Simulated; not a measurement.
# CB2ErNi2, a composed functional: a self-consistent calculation at fixed positions

Program: an electronic-structure code (development build), plane waves with its own PAW datasets. The cell is a known structure type with other elements put in, at an estimated volume. It was generated, and needn't be a real material.

## Input

Lengths are in Å, energies in eV and positions fractional. Keys for the starting density, mixing and convergence are left out.

```yaml
crystal:
  lattice:
    - [0.0, 3.5253, 0.0]
    - [3.5253, 0.0, 0.0]
    - [1.76265, 1.76265, -5.191419]
  atoms:
    - { symbol: C, position: [0.0, 0.0, 0.0] }
    - { symbol: B, position: [0.1425, 0.1425, 0.715] }
    - { symbol: B, position: [0.8575, 0.8575, 0.285] }
    - { symbol: Er, position: [0.5, 0.5, 0.0] }
    - { symbol: Ni, position: [0.75, 0.25, 0.5] }
    - { symbol: Ni, position: [0.25, 0.75, 0.5] }
kpoints:
  mp_grid: { grid: [5, 5, 4], shift: [0.0, 0.0, 0.0] }
magnetization:
  spin_polarized: false
scf:
  occupations: { method: fermi_dirac }
  lower_state_search: standard
hamiltonian:
  pseudopotentials: { kind: paw }
  xc: { exchange: r2scan, correlation: pbe }
basis:
  ecutwfc: 500
```

## Result

- Free energy: -24352.1583 eV per cell, -4058.6931 eV per atom (its zero depends on the PAW datasets)
- Energy extrapolated to zero smearing: -24351.9661 eV per cell
- Valence electrons: 68
- k-points at the start of the run: 51 (the crystal's symmetry wasn't imposed)
- Spin: not polarised

Electrons near each atom are the smooth valence density's integral over a sphere (radii in Å: C 1.06, B 1.15, Er 1.40, Ni 1.38). The spheres may overlap, only waves up to 11 Å⁻¹ are summed, and the values aren't ionic charges.

| Atom | Electrons |
|---|---|
| C 1 | 4.30 |
| B 2 | 3.45 |
| B 3 | 3.45 |
| Er 4 | 20.10 |
| Ni 5 | 18.21 |
| Ni 6 | 18.21 |

Long-wave Fourier components of the smooth valence density, as its integral over the cell times exp(-iG·r), in electrons:

| h k l | d, Å | Re | Im |
|---|---|---|---|
| 0 0 1 | 5.191 | -11.5 | 0.00 |
| 0 1 0 | 3.338 | -10.8 | 0.00 |
| 0 1 1 | 3.338 | -10.8 | 0.00 |
| 1 0 0 | 3.338 | -10.8 | 0.00 |
| 1 0 1 | 3.338 | -10.8 | 0.00 |
| 0 0 2 | 2.596 | 38.5 | 0.00 |
| 1 1 1 | 2.493 | -8.00 | 0.00 |
| 1 -1 0 | 2.493 | -8.00 | 0.00 |
| 0 1 2 | 2.470 | -12.4 | 0.00 |
| 0 1 -1 | 2.470 | -12.4 | 0.00 |
| 1 0 2 | 2.470 | -12.4 | 0.00 |
| 1 0 -1 | 2.470 | -12.4 | 0.00 |
| 1 1 0 | 2.247 | 35.7 | 0.00 |
| 1 -1 1 | 2.247 | 35.7 | 0.00 |

This state isn't known to be the ground state.
